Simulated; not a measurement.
# Th4Ni4, HSE06: a self-consistent calculation at fixed positions

Program: an electronic-structure code (development build), plane waves with its own PAW datasets. The cell is a known structure type with other elements put in, at an estimated volume. It was generated, and needn't be a real material.

## Input

Lengths are in Å, energies in eV and positions fractional. Keys for the starting density, mixing and convergence are left out.

```yaml
crystal:
  lattice:
    - [7.426237, 0.0, 0.0]
    - [0.0, 4.939624, 0.0]
    - [0.0, 0.0, 6.026117]
  atoms:
    - { symbol: Th, position: [0.18, 0.25, 0.12] }
    - { symbol: Th, position: [0.32, 0.75, 0.62] }
    - { symbol: Th, position: [0.68, 0.25, 0.38] }
    - { symbol: Th, position: [0.82, 0.75, 0.88] }
    - { symbol: Ni, position: [0.032, 0.25, 0.61] }
    - { symbol: Ni, position: [0.468, 0.75, 0.11] }
    - { symbol: Ni, position: [0.532, 0.25, 0.89] }
    - { symbol: Ni, position: [0.968, 0.75, 0.39] }
kpoints:
  mp_grid: { grid: [2, 2, 2], shift: [0, 0, 0] }
magnetization:
  spin_polarized: false
scf:
  occupations: { method: fermi_dirac }
hamiltonian:
  pseudopotentials: { kind: paw }
  xc: hse06
basis:
  ecutwfc: 420
```

## Result

The hybrid ran on the mesh above. Its free energy and density were then corrected to a 3×4×3 mesh, by adding the change that a PBE run showed between the two meshes.

- Free energy: -76294.6688 eV per cell, -9536.8336 eV per atom (its zero depends on the PAW datasets)
- Valence electrons: 120
- k-points at the start of the run: 8
- Spin: not polarised

Electrons near each atom are the smooth valence density's integral over a sphere (radii in Å: Th 1.40, Ni 1.38). The spheres may overlap, only waves up to 11 Å⁻¹ are summed, and the values aren't ionic charges.

| Atom | Electrons |
|---|---|
| Th 1 | 8.33 |
| Th 2 | 8.33 |
| Th 3 | 8.33 |
| Th 4 | 8.33 |
| Ni 5 | 17.42 |
| Ni 6 | 17.42 |
| Ni 7 | 17.42 |
| Ni 8 | 17.42 |

Long-wave Fourier components of the smooth valence density, as its integral over the cell times exp(-iG·r), in electrons:

| h k l | d, Å | Re | Im |
|---|---|---|---|
| 1 0 1 | 4.679 | -39.5 | 0.00 |
| 1 0 -1 | 4.679 | -39.5 | 0.00 |
| 0 1 1 | 3.820 | 23.3 | 0.00 |
| 0 1 -1 | 3.820 | -23.3 | 0.00 |
| 2 0 0 | 3.713 | 41.5 | 0.00 |
| 1 1 1 | 3.397 | -3.36 | 0.00 |
| 1 1 -1 | 3.397 | -3.36 | 0.00 |
| 1 -1 1 | 3.397 | 3.36 | 0.00 |
| 1 -1 -1 | 3.397 | 3.36 | 0.00 |
| 2 0 1 | 3.161 | 5.39 | 0.00 |
| 2 0 -1 | 3.161 | -5.39 | 0.00 |
| 0 0 2 | 3.013 | 11.1 | 0.00 |
| 2 1 0 | 2.968 | -32.3 | 0.00 |
| 2 -1 0 | 2.968 | 32.3 | 0.00 |

This state isn't known to be the ground state.
